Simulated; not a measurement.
# K4Ag2As2, PBE: a self-consistent calculation at fixed positions

Program: an electronic-structure code (development build), plane waves with its own PAW datasets. The cell is disordered. It was generated, and needn't be a real material.

## Input

Lengths are in Å, energies in eV and positions fractional. Keys for the starting density, mixing and convergence are left out.

```yaml
crystal:
  lattice:
    - [7.09649, 0.179233, 0.549579]
    - [-0.891655, 5.178147, -0.881864]
    - [0.761731, 0.235211, 7.231438]
  atoms:
    - { symbol: K, position: [0.498584, 0.057707, 0.388491] }
    - { symbol: K, position: [0.823942, 0.622675, 0.401408] }
    - { symbol: K, position: [0.302695, 0.157157, 0.992968] }
    - { symbol: K, position: [0.995548, 0.581201, 0.899016] }
    - { symbol: Ag, position: [0.738891, 0.040253, 0.95224] }
    - { symbol: Ag, position: [0.07665, 0.050754, 0.639239] }
    - { symbol: As, position: [0.24576, 0.541022, 0.349562] }
    - { symbol: As, position: [0.586619, 0.569213, 0.800478] }
kpoints:
  mp_grid: { grid: [3, 4, 3], shift: [0.5, 0.0, 0.0] }
magnetization:
  spin_polarized: false
scf:
  occupations: { method: fermi_dirac }
  lower_state_search: "off"
hamiltonian:
  pseudopotentials: { kind: paw }
  xc: pbe
basis:
  ecutwfc: 420
```

## Result

- Free energy: -31043.1214 eV per cell, -3880.3902 eV per atom (its zero depends on the PAW datasets)
- Energy extrapolated to zero smearing: -31043.0404 eV per cell
- Valence electrons: 104
- k-points at the start of the run: 19
- Spin: not polarised

Electrons near each atom are the smooth valence density's integral over a sphere (radii in Å: K 1.40, Ag 1.40, As 1.40). The spheres may overlap, only waves up to 11 Å⁻¹ are summed, and the values aren't ionic charges.

| Atom | Electrons |
|---|---|
| K 1 | 7.86 |
| K 2 | 7.88 |
| K 3 | 7.89 |
| K 4 | 7.88 |
| Ag 5 | 17.95 |
| Ag 6 | 17.91 |
| As 7 | 13.78 |
| As 8 | 13.80 |

Long-wave Fourier components of the smooth valence density, as the integral over the cell of the density times exp(-iG·r), in electrons:

| h k l | d, Å | Re | Im |
|---|---|---|---|
| 0 0 1 | 7.097 | 3.44 | 16.1 |
| 1 0 0 | 6.941 | 3.71 | 2.29 |
| 1 0 1 | 5.421 | -20.4 | 25.8 |
| 0 1 0 | 5.221 | 6.14 | -0.45 |
| 1 0 -1 | 4.603 | 4.14 | 11.8 |
| 0 1 -1 | 4.484 | 4.64 | -16.2 |
| 1 -1 0 | 4.464 | 13.6 | 5.63 |
| 1 -1 1 | 4.201 | -0.60 | 31.2 |
| 0 1 1 | 3.974 | 8.23 | 4.69 |
| 1 1 0 | 3.932 | -0.62 | 6.93 |
| 0 0 2 | 3.548 | 6.89 | 28.3 |
| 2 0 0 | 3.470 | -8.15 | -15.2 |
| 1 -1 -1 | 3.462 | -10.6 | -15.0 |
| 1 1 -1 | 3.443 | -23.9 | -4.21 |

This state isn't known to be the ground state.
